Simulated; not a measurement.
# Si2Pt2Br, PBE: a self-consistent calculation at fixed positions

Program: an electronic-structure code (development build), plane waves with its own PAW datasets. The cell is a known structure type with other elements put in, then strained and with its atoms displaced. It was generated, and needn't be a real material.

## Input

Lengths are in Å, energies in eV and positions fractional. Keys for the starting density, mixing and convergence are left out.

```yaml
crystal:
  lattice:
    - [0.007691, 4.000878, -0.011329]
    - [3.965589, 0.007691, 0.003253]
    - [1.982444, 2.018899, -5.110492]
  atoms:
    - { symbol: Si, position: [0.31174, 0.332737, 0.267773] }
    - { symbol: Si, position: [0.640642, 0.649573, 0.709332] }
    - { symbol: Pt, position: [0.764381, 0.276844, 0.506617] }
    - { symbol: Pt, position: [0.220911, 0.773943, 0.507722] }
    - { symbol: Br, position: [0.047257, 0.037785, 0.964685] }
kpoints:
  mp_grid: { grid: [5, 5, 4], shift: [0.5, 0.5, 0.0] }
magnetization:
  spin_polarized: false
scf:
  occupations: { method: fermi_dirac }
  lower_state_search: "off"
hamiltonian:
  pseudopotentials: { kind: paw }
  xc: pbe
basis:
  ecutwfc: 420
```

## Result

- Free energy: -29099.0274 eV per cell, -5819.8055 eV per atom (its zero depends on the PAW datasets)
- Energy extrapolated to zero smearing: -29098.9842 eV per cell
- Valence electrons: 51
- k-points at the start of the run: 51
- Spin: not polarised

Electrons near each atom are the smooth valence density's integral over a sphere (radii in Å: Si 1.40, Pt 1.40, Br 1.40). The spheres may overlap, only waves up to 11 Å⁻¹ are summed, and the values aren't ionic charges.

| Atom | Electrons |
|---|---|
| Si 1 | 4.33 |
| Si 2 | 4.52 |
| Pt 3 | 17.65 |
| Pt 4 | 17.63 |
| Br 5 | 6.09 |

Long-wave Fourier components of the smooth valence density, as its integral over the cell times exp(-iG·r), in electrons:

| h k l | d, Å | Re | Im |
|---|---|---|---|
| 0 0 1 | 5.106 | -25.7 | 2.38 |
| 1 0 1 | 3.732 | -2.07 | -0.85 |
| 1 0 0 | 3.718 | 5.54 | -1.20 |
| 0 1 0 | 3.699 | 1.72 | -0.96 |
| 0 1 1 | 3.695 | 1.59 | -0.39 |
| 1 1 1 | 2.822 | -16.0 | 2.96 |
| 1 -1 0 | 2.811 | -15.5 | -4.16 |
| 1 0 2 | 2.600 | 5.56 | 0.50 |
| 1 0 -1 | 2.585 | 0.34 | -1.14 |
| 0 1 -1 | 2.585 | 3.22 | -0.92 |
| 0 1 2 | 2.581 | 3.03 | 0.64 |
| 0 0 2 | 2.553 | 19.0 | -0.93 |
| 1 1 2 | 2.473 | 18.9 | -3.72 |
| 1 -1 1 | 2.468 | 18.8 | 3.10 |

This state isn't known to be the ground state.
